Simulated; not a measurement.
# Ga3Se4, r2SCAN: a self-consistent calculation at fixed positions

Program: an electronic-structure code (development build), plane waves with its own PAW datasets. The cell is a crystal's, with a point defect. It was generated, and needn't be a real material.

## Input

Lengths are in Å, energies in eV and positions fractional. Keys for the starting density, mixing and convergence are left out.

```yaml
crystal:
  lattice:
    - [1.712265, 3.14271, 0.015181]
    - [-1.810953, 3.199688, -0.048024]
    - [0.273274, -0.081984, 16.177207]
  atoms:
    - { symbol: Ga, position: [0.740733, 0.664404, 0.670042] }
    - { symbol: Ga, position: [0.288094, 0.406643, 0.331711] }
    - { symbol: Ga, position: [0.746512, 0.592171, 0.838209] }
    - { symbol: Se, position: [0.327118, 0.311499, 0.586268] }
    - { symbol: Se, position: [0.681292, 0.668965, 0.100332] }
    - { symbol: Se, position: [0.309355, 0.342426, 0.899627] }
    - { symbol: Se, position: [0.714399, 0.633177, 0.398323] }
kpoints:
  mp_grid: { grid: [6, 6, 2], shift: [0.5, 0.0, 0.0] }
magnetization:
  spin_polarized: false
scf:
  occupations: { method: fermi_dirac }
  lower_state_search: "off"
hamiltonian:
  pseudopotentials: { kind: paw }
  xc: r2scan
basis:
  ecutwfc: 500
```

## Result

- Free energy: -33281.6143 eV per cell, -4754.5163 eV per atom (its zero depends on the PAW datasets)
- Energy extrapolated to zero smearing: -33281.5733 eV per cell
- Valence electrons: 103
- k-points at the start of the run: 36
- Spin: not polarised

Electrons near each atom are the smooth valence density's integral over a sphere (radii in Å: Ga 1.40, Se 1.40). The spheres may overlap, only waves up to 11 Å⁻¹ are summed, and the values aren't ionic charges.

| Atom | Electrons |
|---|---|
| Ga 1 | 12.12 |
| Ga 2 | 12.36 |
| Ga 3 | 12.58 |
| Se 4 | 15.19 |
| Se 5 | 14.50 |
| Se 6 | 15.48 |
| Se 7 | 15.39 |

Long-wave Fourier components of the smooth valence density, as its integral over the cell times exp(-iG·r), in electrons:

| h k l | d, Å | Re | Im |
|---|---|---|---|
| 0 0 1 | 16.169 | -6.37 | 9.67 |
| 0 0 2 | 8.085 | 2.32 | 11.9 |
| 0 0 3 | 5.390 | 7.95 | 1.50 |
| 0 0 4 | 4.042 | -53.7 | -11.5 |
| 0 0 5 | 3.234 | -7.84 | -3.01 |
| 1 1 0 | 3.170 | -42.8 | -4.88 |
| 0 1 0 | 3.120 | -43.5 | 6.16 |
| 1 1 -1 | 3.116 | 5.22 | 2.34 |
| 1 1 1 | 3.105 | 1.71 | -13.7 |
| 0 1 -1 | 3.083 | -3.48 | 6.08 |
| 0 1 1 | 3.043 | 7.95 | 1.58 |
| 1 0 0 | 3.037 | -19.1 | 10.0 |
| 1 0 1 | 2.999 | 0.53 | 4.51 |
| 1 0 -1 | 2.972 | 0.72 | 3.83 |

This state isn't known to be the ground state.
